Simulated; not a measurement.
# ErO6GeBa2, a composed functional: a self-consistent calculation at fixed positions

Program: an electronic-structure code (development build), plane waves with its own PAW datasets. The cell is a known structure type with other elements put in, at an estimated volume. It was generated, and needn't be a real material.

## Input

Lengths are in Å, energies in eV and positions fractional. Keys for the starting density, mixing and convergence are left out.

```yaml
crystal:
  lattice:
    - [0.0, 4.11198, 4.11198]
    - [4.11198, 0.0, 4.11198]
    - [4.11198, 4.11198, 0.0]
  atoms:
    - { symbol: Er, position: [0.5, 0.5, 0.5] }
    - { symbol: O, position: [0.765, 0.235, 0.235] }
    - { symbol: O, position: [0.235, 0.765, 0.235] }
    - { symbol: O, position: [0.235, 0.765, 0.765] }
    - { symbol: O, position: [0.765, 0.235, 0.765] }
    - { symbol: O, position: [0.235, 0.235, 0.765] }
    - { symbol: O, position: [0.765, 0.765, 0.235] }
    - { symbol: Ge, position: [0.0, 0.0, 0.0] }
    - { symbol: Ba, position: [0.25, 0.25, 0.25] }
    - { symbol: Ba, position: [0.75, 0.75, 0.75] }
kpoints:
  mp_grid: { grid: [4, 4, 4], shift: [0.0, 0.0, 0.0] }
magnetization:
  spin_polarized: false
scf:
  occupations: { method: fermi_dirac }
  lower_state_search: standard
hamiltonian:
  pseudopotentials: { kind: paw }
  xc: { exchange: r2scan, correlation: pbe }
basis:
  ecutwfc: 500
```

## Result

- Free energy: -31748.3966 eV per cell, -3174.8397 eV per atom (its zero depends on the PAW datasets)
- Energy extrapolated to zero smearing: -31748.2231 eV per cell
- Valence electrons: 92
- k-points at the start of the run: 36 (the crystal's symmetry wasn't imposed)
- Spin: not polarised

Electrons near each atom are the smooth valence density's integral over a sphere (radii in Å: Er 1.40, O 0.95, Ge 1.40, Ba 1.40). The spheres may overlap, only waves up to 11 Å⁻¹ are summed, and the values aren't ionic charges.

| Atom | Electrons |
|---|---|
| Er 1 | 20.23 |
| O 2 | 5.72 |
| O 3 | 5.72 |
| O 4 | 5.72 |
| O 5 | 5.72 |
| O 6 | 5.72 |
| O 7 | 5.72 |
| Ge 8 | 14.06 |
| Ba 9 | 7.37 |
| Ba 10 | 7.37 |

Long-wave Fourier components of the smooth valence density, as its integral over the cell times exp(-iG·r), in electrons:

| h k l | d, Å | Re | Im |
|---|---|---|---|
| 0 0 1 | 4.748 | -3.37 | 0.00 |
| 0 1 0 | 4.748 | -3.38 | 0.00 |
| 1 0 0 | 4.748 | -3.37 | 0.00 |
| 1 1 1 | 4.748 | -3.37 | 0.00 |
| 0 1 1 | 4.112 | 27.9 | 0.00 |
| 1 0 1 | 4.112 | 27.9 | 0.00 |
| 1 1 0 | 4.112 | 27.9 | 0.00 |
| 0 1 -1 | 2.908 | 21.2 | 0.00 |
| 1 0 -1 | 2.908 | 21.2 | 0.00 |
| 1 1 2 | 2.908 | 21.2 | 0.00 |
| 1 -1 0 | 2.908 | 21.2 | 0.00 |
| 1 2 1 | 2.908 | 21.2 | 0.00 |
| 2 1 1 | 2.908 | 21.2 | 0.00 |
| 0 1 2 | 2.480 | -4.74 | 0.00 |

This state isn't known to be the ground state.
